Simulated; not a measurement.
# Ga3PO8, BLYP: a self-consistent calculation at fixed positions

Program: an electronic-structure code (development build), plane waves with its own PAW datasets. The cell is a crystal's, with a point defect. It was generated, and needn't be a real material.

## Input

Lengths are in Å, energies in eV and positions fractional. Keys for the starting density, mixing and convergence are left out.

```yaml
crystal:
  lattice:
    - [4.061959, 2.276573, 2.132721]
    - [-4.02027, 2.207658, 2.129379]
    - [-0.038838, -4.613172, 2.261929]
  atoms:
    - { symbol: Ga, position: [0.534836, 0.147855, 0.538726] }
    - { symbol: Ga, position: [0.547202, 0.5415, 0.146949] }
    - { symbol: Ga, position: [0.14216, 0.542029, 0.533525] }
    - { symbol: P, position: [0.004978, 0.001312, 0.994509] }
    - { symbol: O, position: [0.230137, 0.229222, 0.233207] }
    - { symbol: O, position: [0.390633, 0.769233, 0.39212] }
    - { symbol: O, position: [0.380236, 0.385297, 0.770097] }
    - { symbol: O, position: [0.773065, 0.398043, 0.398641] }
    - { symbol: O, position: [0.835284, 0.1498, 0.829791] }
    - { symbol: O, position: [0.831073, 0.835138, 0.152348] }
    - { symbol: O, position: [0.150993, 0.828143, 0.836921] }
    - { symbol: O, position: [0.634922, 0.70511, 0.68308] }
kpoints:
  mp_grid: { grid: [4, 4, 4], shift: [0.5, 0.5, 0.0] }
magnetization:
  spin_polarized: false
scf:
  occupations: { method: gaussian, width: 0.0344 }
  lower_state_search: "off"
hamiltonian:
  pseudopotentials: { kind: paw }
  xc: blyp
basis:
  ecutwfc: 420
```

## Result

- Free energy: -16687.7357 eV per cell, -1390.6446 eV per atom (its zero depends on the PAW datasets)
- Energy extrapolated to zero smearing: -16687.7346 eV per cell
- Valence electrons: 92
- k-points at the start of the run: 32
- Spin: not polarised

Electrons near each atom are the smooth valence density's integral over a sphere (radii in Å: Ga 1.40, P 1.39, O 0.95). The spheres may overlap, only waves up to 11 Å⁻¹ are summed, and the values aren't ionic charges.

| Atom | Electrons |
|---|---|
| Ga 1 | 13.12 |
| Ga 2 | 13.15 |
| Ga 3 | 13.28 |
| P 4 | 10.23 |
| O 5 | 6.03 |
| O 6 | 5.80 |
| O 7 | 5.75 |
| O 8 | 5.86 |
| O 9 | 5.98 |
| O 10 | 6.01 |
| O 11 | 5.98 |
| O 12 | 5.51 |

Long-wave Fourier components of the smooth valence density, as its integral over the cell times exp(-iG·r), in electrons:

| h k l | d, Å | Re | Im |
|---|---|---|---|
| 0 0 1 | 4.817 | -12.4 | -0.38 |
| 1 0 0 | 4.732 | -12.6 | -1.03 |
| 0 1 0 | 4.694 | -11.3 | 0.34 |
| 1 -1 0 | 4.041 | 5.04 | 1.34 |
| 1 0 -1 | 4.006 | 4.82 | 1.50 |
| 0 1 -1 | 3.947 | 5.45 | -0.83 |
| 1 -1 -1 | 3.113 | 28.2 | 9.53 |
| 1 -1 1 | 3.079 | 24.2 | -10.0 |
| 1 1 -1 | 2.985 | 25.2 | -9.72 |
| 0 1 1 | 2.978 | 7.76 | 10.3 |
| 1 0 1 | 2.972 | 8.56 | 8.80 |
| 1 1 0 | 2.900 | 6.63 | 8.22 |
| 1 0 -2 | 2.453 | -3.08 | -10.9 |
| 2 -1 0 | 2.451 | -5.44 | 9.15 |

This state isn't known to be the ground state.
